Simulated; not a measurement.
# Si6O18Na12, RPBE: a self-consistent calculation at fixed positions

Program: an electronic-structure code (development build), plane waves with its own PAW datasets. The cell is a slab in vacuum. It was generated, and needn't be a real material.

## Input

Lengths are in Å, energies in eV and positions fractional. Keys for the starting density, mixing and convergence are left out.

```yaml
crystal:
  lattice:
    - [6.020641, 0.0, 0.0]
    - [-0.048522, -4.751025, 0.0]
    - [0.0, 0.0, 31.38263508]
  atoms:
    - { symbol: Si, position: [0.721849, 0.438648, 0.39438949] }
    - { symbol: Si, position: [0.200829, 0.449312, 0.56146078] }
    - { symbol: Si, position: [0.670929, 0.426264, 0.72626037] }
    - { symbol: Si, position: [0.38883, 0.942173, 0.39426282] }
    - { symbol: Si, position: [0.864376, 0.929898, 0.56357997] }
    - { symbol: Si, position: [0.334314, 0.939615, 0.72638121] }
    - { symbol: O, position: [0.350278, 0.490705, 0.27085042] }
    - { symbol: O, position: [0.832052, 0.488551, 0.43728337] }
    - { symbol: O, position: [0.303501, 0.493947, 0.60569134] }
    - { symbol: O, position: [0.263409, 0.994746, 0.35111561] }
    - { symbol: O, position: [0.738426, 0.994031, 0.52002609] }
    - { symbol: O, position: [0.220843, 0.994406, 0.68546652] }
    - { symbol: O, position: [0.845389, 0.50565, 0.35206729] }
    - { symbol: O, position: [0.324094, 0.497595, 0.51624437] }
    - { symbol: O, position: [0.795292, 0.48891, 0.68455984] }
    - { symbol: O, position: [0.780428, 0.986871, 0.27090709] }
    - { symbol: O, position: [0.268013, 0.008643, 0.44062758] }
    - { symbol: O, position: [0.740625, 0.996507, 0.60227463] }
    - { symbol: Na, position: [0.404075, 0.999353, 0.28346642] }
    - { symbol: Na, position: [0.873488, 0.992624, 0.44945603] }
    - { symbol: Na, position: [0.359242, 0.002776, 0.6179115] }
    - { symbol: Na, position: [0.213454, 0.492551, 0.34042714] }
    - { symbol: Na, position: [0.693057, 0.499458, 0.50656092] }
    - { symbol: Na, position: [0.182305, 0.495163, 0.67264719] }
    - { symbol: Na, position: [0.876891, 0.999031, 0.34207383] }
    - { symbol: Na, position: [0.36971, 0.995407, 0.50771343] }
    - { symbol: Na, position: [0.85577, 0.99948, 0.67551556] }
    - { symbol: Na, position: [0.729566, 0.488976, 0.28296808] }
    - { symbol: Na, position: [0.202692, 0.48712, 0.44915936] }
    - { symbol: Na, position: [0.679574, 0.500539, 0.61729482] }
    - { symbol: O, position: [0.633898, 0.104656, 0.3946495] }
    - { symbol: O, position: [0.105146, 0.09891, 0.56367914] }
    - { symbol: O, position: [0.57546, 0.106493, 0.72914958] }
    - { symbol: O, position: [0.474359, 0.5981, 0.39381699] }
    - { symbol: O, position: [0.946179, 0.608264, 0.55926909] }
    - { symbol: O, position: [0.435543, 0.606234, 0.72503786] }
kpoints:
  mp_grid: { grid: [3, 4, 1], shift: [0.5, 0.5, 0.0] }
magnetization:
  spin_polarized: false
scf:
  occupations: { method: cold, width: 0.0208 }
  lower_state_search: "off"
hamiltonian:
  pseudopotentials: { kind: paw }
  xc: rpbe
efield:
  axis: 3
  dipole_correction: true
basis:
  ecutwfc: 420
```

## Result

- Free energy: -31971.3030 eV per cell, -888.0917 eV per atom (its zero depends on the PAW datasets)
- Energy extrapolated to zero smearing: -31971.3036 eV per cell
- Valence electrons: 240
- k-points at the start of the run: 6
- Spin: not polarised

Electrons near each atom are the smooth valence density's integral over a sphere (radii in Å: Si 1.40, O 0.95, Na 1.40). The spheres may overlap, only waves up to 11 Å⁻¹ are summed, and the values aren't ionic charges.

| Atom | Electrons |
|---|---|
| Si 1 | 7.89 |
| Si 2 | 7.00 |
| Si 3 | 6.44 |
| Si 4 | 6.97 |
| Si 5 | 8.37 |
| Si 6 | 6.49 |
| O 7 | 5.36 |
| O 8 | 5.93 |
| O 9 | 5.91 |
| O 10 | 5.86 |
| O 11 | 5.86 |
| O 12 | 5.94 |
| O 13 | 5.89 |
| O 14 | 5.83 |
| O 15 | 5.88 |
| O 16 | 5.37 |
| O 17 | 5.80 |
| O 18 | 5.97 |
| Na 19 | 8.36 |
| Na 20 | 8.42 |
| Na 21 | 8.44 |
| Na 22 | 8.46 |
| Na 23 | 8.47 |
| Na 24 | 8.47 |
| Na 25 | 8.48 |
| Na 26 | 8.50 |
| Na 27 | 8.43 |
| Na 28 | 8.36 |
| Na 29 | 8.47 |
| Na 30 | 8.44 |
| O 31 | 6.00 |
| O 32 | 5.94 |
| O 33 | 5.97 |
| O 34 | 5.94 |
| O 35 | 5.98 |
| O 36 | 5.92 |

Long-wave Fourier components of the smooth valence density, as its integral over the cell times exp(-iG·r), in electrons:

| h k l | d, Å | Re | Im |
|---|---|---|---|
| 0 0 1 | 31.383 | -153 | -0.87 |
| 0 0 2 | 15.691 | -0.08 | -0.23 |
| 0 0 3 | 10.461 | 51.0 | 1.15 |
| 0 0 4 | 7.846 | -0.51 | 0.96 |
| 0 0 5 | 6.277 | -30.6 | -2.77 |
| 1 0 0 | 6.020 | -12.9 | 3.55 |
| 1 0 1 | 5.912 | 4.62 | -1.61 |
| 1 0 -1 | 5.912 | -3.10 | 0.09 |
| 1 0 2 | 5.621 | 10.1 | -3.34 |
| 1 0 -2 | 5.621 | 14.2 | -1.63 |
| 0 0 6 | 5.230 | 1.71 | -1.10 |
| 1 0 3 | 5.218 | -1.85 | 1.53 |
| 1 0 -3 | 5.218 | 1.93 | -0.92 |
| 1 0 4 | 4.776 | -13.3 | 3.83 |

This state isn't known to be the ground state.
